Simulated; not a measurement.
# YbB2Ru3, RPBE +U with spin-orbit coupling: a self-consistent calculation at fixed positions

Program: an electronic-structure code (development build), plane waves with its own PAW datasets. The cell matches entry 4331432 of the Crystallography Open Database, at 0.976 times its volume per atom.

## Input

Lengths are in Å, energies in eV and positions fractional. Keys for the starting density, mixing and convergence are left out.

```yaml
crystal:
  lattice:
    - [2.704747, 4.684756, 0.0]
    - [-2.704747, 4.684756, 0.0]
    - [0.0, 0.0, 2.978495]
  atoms:
    - { symbol: Yb, position: [0.0, 0.0, 0.0] }
    - { symbol: B, position: [0.3333, 0.3334, 0.0] }
    - { symbol: B, position: [0.6666, 0.6667, 0.0] }
    - { symbol: Ru, position: [0.5, 0.5, 0.5] }
    - { symbol: Ru, position: [0.5, 0.0, 0.5] }
    - { symbol: Ru, position: [0.0, 0.5, 0.5] }
kpoints:
  mp_grid: { grid: [4, 4, 6], shift: [0.0, 0.0, 0.0] }
magnetization:
  noncollinear: true
  spin_orbit: true
scf:
  occupations: { method: cold, width: 0.0636 }
hamiltonian:
  pseudopotentials: { kind: paw_fr }
  xc: rpbe
  hubbard:
    projectors: all-electron-ortho-atomic
    sites: [{ species: Ru, l: d, u: 3.09, j: 0.55 }]
basis:
  ecutwfc: 420
```

## Result

- Free energy: -31794.2560 eV per cell, -5299.0427 eV per atom (its zero depends on the PAW datasets)
- Energy extrapolated to zero smearing: -31794.2608 eV per cell
- Valence electrons: 78
- k-points at the start of the run: 28
- Spin: spinor wavefunctions, with every site's spin moment under 0.01 μB

Electrons near each atom are the smooth valence density's integral over a sphere (radii in Å: Yb 1.40, B 1.15, Ru 1.40). The spheres may overlap, only waves up to 11 Å⁻¹ are summed, and the values aren't ionic charges.

| Atom | Electrons |
|---|---|
| Yb 1 | 22.12 |
| B 2 | 3.25 |
| B 3 | 3.25 |
| Ru 4 | 15.67 |
| Ru 5 | 15.67 |
| Ru 6 | 15.67 |

Eigenvalues of the Hubbard occupation matrices (spin and orbital together):

- Ru 4 4d: 0.63 0.63 0.68 0.68 0.74 0.74 0.78 0.78 0.83 0.83
- Ru 5 4d: 0.63 0.63 0.68 0.68 0.74 0.74 0.78 0.78 0.83 0.83
- Ru 6 4d: 0.63 0.63 0.68 0.68 0.74 0.74 0.78 0.78 0.83 0.83

Long-wave Fourier components of the smooth valence density, as its integral over the cell times exp(-iG·r), in electrons:

| h k l | d, Å | Re | Im |
|---|---|---|---|
| 0 1 0 | 4.685 | 4.99 | 0.00 |
| 1 0 0 | 4.685 | 4.99 | 0.00 |
| 1 1 0 | 4.685 | 4.99 | 0.00 |
| 0 0 1 | 2.978 | -9.81 | 0.00 |
| 1 -1 0 | 2.705 | 8.69 | 0.00 |
| 1 2 0 | 2.705 | 8.69 | 0.00 |
| 2 1 0 | 2.705 | 8.69 | 0.00 |
| 0 1 1 | 2.514 | 21.6 | 0.00 |
| 0 1 -1 | 2.514 | 21.6 | 0.00 |
| 1 0 1 | 2.514 | 21.6 | 0.00 |
| 1 0 -1 | 2.514 | 21.6 | 0.00 |
| 1 1 1 | 2.514 | 21.6 | 0.00 |
| 1 1 -1 | 2.514 | 21.6 | 0.00 |
| 0 2 0 | 2.342 | 34.8 | 0.00 |

A later search on this cell and these settings reached a lower state, so the state above isn't the ground state.
